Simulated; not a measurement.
# K2SnCl6, a composed functional: a self-consistent calculation at fixed positions

Program: an electronic-structure code (development build), plane waves with its own PAW datasets. The cell is a known structure type with other elements put in, at an estimated volume. It was generated, and needn't be a real material.

## Input

Lengths are in Å, energies in eV and positions fractional. Keys for the starting density, mixing and convergence are left out.

```yaml
crystal:
  lattice:
    - [3.316727, 5.744737, 0.0]
    - [-3.316727, 5.744737, 0.0]
    - [0.0, 0.0, 5.488535]
  atoms:
    - { symbol: K, position: [0.3333, 0.3334, 0.7] }
    - { symbol: K, position: [0.6667, 0.6666, 0.3] }
    - { symbol: Sn, position: [0.0, 0.0, 0.0] }
    - { symbol: Cl, position: [0.148, 0.704, 0.22] }
    - { symbol: Cl, position: [0.148, 0.148, 0.22] }
    - { symbol: Cl, position: [0.704, 0.148, 0.22] }
    - { symbol: Cl, position: [0.852, 0.296, 0.78] }
    - { symbol: Cl, position: [0.296, 0.852, 0.78] }
    - { symbol: Cl, position: [0.852, 0.852, 0.78] }
kpoints:
  mp_grid: { grid: [3, 3, 4], shift: [0.0, 0.0, 0.0] }
magnetization:
  spin_polarized: false
scf:
  occupations: { method: cold, width: 0.0206 }
  lower_state_search: "off"
hamiltonian:
  pseudopotentials: { kind: paw }
  xc: { exchange: r2scan, correlation: pbe }
basis:
  ecutwfc: 500
```

## Result

- Free energy: -15633.0962 eV per cell, -1737.0107 eV per atom (its zero depends on the PAW datasets)
- Energy extrapolated to zero smearing: -15633.0962 eV per cell
- Valence electrons: 74
- k-points at the start of the run: 14
- Spin: not polarised

Electrons near each atom are the smooth valence density's integral over a sphere (radii in Å: K 1.40, Sn 1.40, Cl 1.28). The spheres may overlap, only waves up to 11 Å⁻¹ are summed, and the values aren't ionic charges.

| Atom | Electrons |
|---|---|
| K 1 | 7.80 |
| K 2 | 7.80 |
| Sn 3 | 14.22 |
| Cl 4 | 6.57 |
| Cl 5 | 6.57 |
| Cl 6 | 6.57 |
| Cl 7 | 6.57 |
| Cl 8 | 6.57 |
| Cl 9 | 6.57 |

Long-wave Fourier components of the smooth valence density, as its integral over the cell times exp(-iG·r), in electrons:

| h k l | d, Å | Re | Im |
|---|---|---|---|
| 0 1 0 | 5.745 | 15.0 | 0.00 |
| 1 0 0 | 5.745 | 15.0 | 0.00 |
| 1 1 0 | 5.745 | 15.0 | 0.00 |
| 0 0 1 | 5.489 | 13.5 | 0.00 |
| 0 1 1 | 3.969 | 17.3 | 0.00 |
| 0 1 -1 | 3.969 | 9.18 | 0.00 |
| 1 0 1 | 3.969 | 17.3 | 0.00 |
| 1 0 -1 | 3.969 | 9.17 | 0.00 |
| 1 1 1 | 3.969 | 9.17 | 0.00 |
| 1 1 -1 | 3.969 | 17.3 | 0.00 |
| 1 -1 0 | 3.317 | 12.5 | 0.00 |
| 1 2 0 | 3.317 | 12.5 | 0.00 |
| 2 1 0 | 3.317 | 12.5 | 0.00 |
| 0 2 0 | 2.872 | -6.45 | 0.00 |

This state isn't known to be the ground state.
